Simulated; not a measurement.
# AuRu, r2SCAN: a self-consistent calculation at fixed positions

Program: an electronic-structure code (development build), plane waves with its own PAW datasets. The cell is a known structure type with other elements put in, then strained and with its atoms displaced. It was generated, and needn't be a real material.

## Input

Lengths are in Å, energies in eV and positions fractional. Keys for the starting density, mixing and convergence are left out.

```yaml
crystal:
  lattice:
    - [2.805116, 0.01726, -0.027156]
    - [0.01726, 2.869853, 0.04749]
    - [-0.035594, 0.062246, 3.745744]
  atoms:
    - { symbol: Au, position: [0.92843, 0.997325, 0.000822] }
    - { symbol: Ru, position: [0.564306, 0.443165, 0.546315] }
kpoints:
  mp_grid: { grid: [6, 6, 5], shift: [0.0, 0.0, 0.5] }
magnetization:
  spin_polarized: false
scf:
  occupations: { method: gaussian, width: 0.0269 }
  lower_state_search: "off"
hamiltonian:
  pseudopotentials: { kind: paw }
  xc: r2scan
basis:
  ecutwfc: 500
```

## Result

- Free energy: -19052.0293 eV per cell, -9526.0147 eV per atom (its zero depends on the PAW datasets)
- Energy extrapolated to zero smearing: -19052.0286 eV per cell
- Valence electrons: 35
- k-points at the start of the run: 92
- Spin: not polarised

Electrons near each atom are the smooth valence density's integral over a sphere (radii in Å: Au 1.40, Ru 1.40). The spheres may overlap, only waves up to 11 Å⁻¹ are summed, and the values aren't ionic charges.

| Atom | Electrons |
|---|---|
| Au 1 | 18.29 |
| Ru 2 | 15.35 |

Long-wave Fourier components of the smooth valence density, as its integral over the cell times exp(-iG·r), in electrons:

| h k l | d, Å | Re | Im |
|---|---|---|---|
| 0 0 1 | 3.744 | 2.80 | 3.22 |
| 0 1 0 | 2.869 | 2.59 | -3.05 |
| 1 0 0 | 2.805 | 1.59 | 8.37 |
| 0 1 1 | 2.314 | 15.9 | 0.57 |
| 1 0 -1 | 2.266 | 14.6 | 2.96 |
| 0 1 -1 | 2.241 | 13.9 | 4.32 |
| 1 0 1 | 2.224 | 12.7 | -0.78 |
| 1 1 0 | 2.018 | 12.2 | 2.92 |
| 1 -1 0 | 1.993 | 10.5 | -1.03 |
| 0 0 2 | 1.872 | 10.6 | -2.91 |
| 1 -1 -1 | 1.787 | 0.96 | 4.55 |
| 1 1 1 | 1.784 | 0.68 | 4.09 |
| 1 1 -1 | 1.770 | 0.52 | 1.40 |
| 1 -1 1 | 1.733 | 2.68 | 6.03 |

This state isn't known to be the ground state.
